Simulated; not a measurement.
# Ga2Mn2O8, r2SCAN: a self-consistent calculation at fixed positions

Program: an electronic-structure code (development build), plane waves with its own PAW datasets. The cell is a known structure type with other elements put in, at an estimated volume. It was generated, and needn't be a real material.

## Input

Lengths are in Å, energies in eV and positions fractional. Keys for the starting density, mixing and convergence are left out.

```yaml
crystal:
  lattice:
    - [4.967058, 0.0, 0.0]
    - [0.0, 5.825138, 0.0]
    - [-0.253214, 0.0, 5.248603]
  atoms:
    - { symbol: Ga, position: [0.0, 0.16966, 0.25] }
    - { symbol: Ga, position: [0.0, 0.83034, 0.75] }
    - { symbol: Mn, position: [0.5, 0.6811, 0.25] }
    - { symbol: Mn, position: [0.5, 0.3189, 0.75] }
    - { symbol: O, position: [0.2078, 0.1056, 0.9375] }
    - { symbol: O, position: [0.7922, 0.1056, 0.5625] }
    - { symbol: O, position: [0.7922, 0.8944, 0.0625] }
    - { symbol: O, position: [0.2078, 0.8944, 0.4375] }
    - { symbol: O, position: [0.2595, 0.3712, 0.3881] }
    - { symbol: O, position: [0.7405, 0.3712, 0.1119] }
    - { symbol: O, position: [0.7405, 0.6288, 0.6119] }
    - { symbol: O, position: [0.2595, 0.6288, 0.8881] }
kpoints:
  mp_grid: { grid: [4, 3, 4], shift: [0.5, 0.0, 0.5] }
magnetization:
  spin_polarized: false
scf:
  occupations: { method: methfessel_paxton, width: 0.0412 }
  lower_state_search: "off"
hamiltonian:
  pseudopotentials: { kind: paw }
  xc: r2scan
total_charge: 1
basis:
  ecutwfc: 500
```

## Result

- Free energy: -19927.7090 eV per cell, -1660.6424 eV per atom (its zero depends on the PAW datasets)
- Energy extrapolated to zero smearing: -19927.7092 eV per cell
- Valence electrons: 103
- k-points at the start of the run: 16
- Spin: not polarised

Electrons near each atom are the smooth valence density's integral over a sphere (radii in Å: Ga 1.40, Mn 1.40, O 0.95). The spheres may overlap, only waves up to 11 Å⁻¹ are summed, and the values aren't ionic charges.

| Atom | Electrons |
|---|---|
| Ga 1 | 12.75 |
| Ga 2 | 12.75 |
| Mn 3 | 13.72 |
| Mn 4 | 13.72 |
| O 5 | 5.46 |
| O 6 | 5.46 |
| O 7 | 5.46 |
| O 8 | 5.46 |
| O 9 | 5.47 |
| O 10 | 5.47 |
| O 11 | 5.47 |
| O 12 | 5.47 |

Long-wave Fourier components of the smooth valence density, as its integral over the cell times exp(-iG·r), in electrons:

| h k l | d, Å | Re | Im |
|---|---|---|---|
| 0 1 0 | 5.825 | 2.12 | 0.00 |
| 1 0 0 | 4.961 | 1.03 | 0.00 |
| 0 1 1 | 3.899 | -1.37 | 0.00 |
| 0 1 -1 | 3.899 | 1.37 | 0.00 |
| 1 1 0 | 3.777 | 23.9 | 0.00 |
| 1 -1 0 | 3.777 | 23.9 | 0.00 |
| 1 1 -1 | 3.120 | 33.1 | 0.00 |
| 1 -1 -1 | 3.120 | -33.1 | 0.00 |
| 1 1 1 | 3.014 | -32.3 | 0.00 |
| 1 -1 1 | 3.014 | 32.3 | 0.00 |
| 0 2 0 | 2.913 | -19.0 | 0.00 |
| 0 0 2 | 2.624 | -21.4 | 0.00 |
| 0 2 1 | 2.547 | -12.1 | 0.00 |
| 0 2 -1 | 2.547 | 12.1 | 0.00 |

This state isn't known to be the ground state.
